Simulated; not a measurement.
# Sb4ZnIn2, a composed functional: a self-consistent calculation at fixed positions

Program: an electronic-structure code (development build), plane waves with its own PAW datasets. The cell is a known structure type with other elements put in, then strained and with its atoms displaced. It was generated, and needn't be a real material.

## Input

Lengths are in Å, energies in eV and positions fractional. Keys for the starting density, mixing and convergence are left out.

```yaml
crystal:
  lattice:
    - [4.129755, -0.046845, 0.099958]
    - [-2.105446, 3.462798, -0.109022]
    - [-1.75767, 0.951125, 13.020733]
  atoms:
    - { symbol: Sb, position: [0.460194, 0.540915, 0.378699] }
    - { symbol: Sb, position: [0.294434, 0.710361, 0.882396] }
    - { symbol: Sb, position: [0.891702, 0.137524, 0.619151] }
    - { symbol: Sb, position: [0.024267, 0.948104, 0.117611] }
    - { symbol: Zn, position: [0.389339, 0.614139, 0.186431] }
    - { symbol: In, position: [0.171327, 0.839033, 0.500708] }
    - { symbol: In, position: [0.943497, 0.057791, 0.812304] }
kpoints:
  mp_grid: { grid: [3, 3, 1], shift: [0, 0, 0] }
magnetization:
  spin_polarized: false
scf:
  occupations: { method: fermi_dirac }
hamiltonian:
  pseudopotentials: { kind: paw }
  xc: { exchange: pbe, correlation: pbe, exx: { coeff: 0.145 } }
basis:
  ecutwfc: 420
```

## Result

The hybrid ran on the mesh above. Its free energy and density were then corrected to a 5×5×2 mesh, by adding the change that a PBE run showed between the two meshes.

- Free energy: -40460.4558 eV per cell, -5780.0651 eV per atom (its zero depends on the PAW datasets)
- Valence electrons: 98
- k-points at the start of the run: 5
- Spin: not polarised

Electrons near each atom are the smooth valence density's integral over a sphere (radii in Å: Sb 1.40, Zn 1.40, In 1.40). The spheres may overlap, only waves up to 11 Å⁻¹ are summed, and the values aren't ionic charges.

| Atom | Electrons |
|---|---|
| Sb 1 | 13.14 |
| Sb 2 | 13.43 |
| Sb 3 | 13.25 |
| Sb 4 | 13.16 |
| Zn 5 | 11.59 |
| In 6 | 11.66 |
| In 7 | 12.03 |

Long-wave Fourier components of the smooth valence density, as its integral over the cell times exp(-iG·r), in electrons:

| h k l | d, Å | Re | Im |
|---|---|---|---|
| 0 0 1 | 13.073 | -2.83 | 0.70 |
| 0 0 2 | 6.537 | -0.34 | 0.05 |
| 0 0 3 | 4.358 | -27.2 | 0.33 |
| 1 -1 0 | 3.551 | 12.9 | 22.7 |
| 1 -1 -1 | 3.538 | 7.77 | 15.7 |
| 1 0 0 | 3.497 | 10.2 | -17.7 |
| 1 0 -1 | 3.435 | 11.2 | -21.8 |
| 0 1 0 | 3.434 | 9.27 | 17.8 |
| 0 1 1 | 3.367 | 13.7 | 23.4 |
| 1 -1 1 | 3.325 | -5.65 | -9.98 |
| 1 0 1 | 3.325 | -5.66 | 12.2 |
| 1 -1 -2 | 3.295 | -7.06 | -10.8 |
| 0 1 -1 | 3.278 | -7.38 | -9.22 |
| 0 0 4 | 3.268 | -29.6 | 0.03 |

This state isn't known to be the ground state.
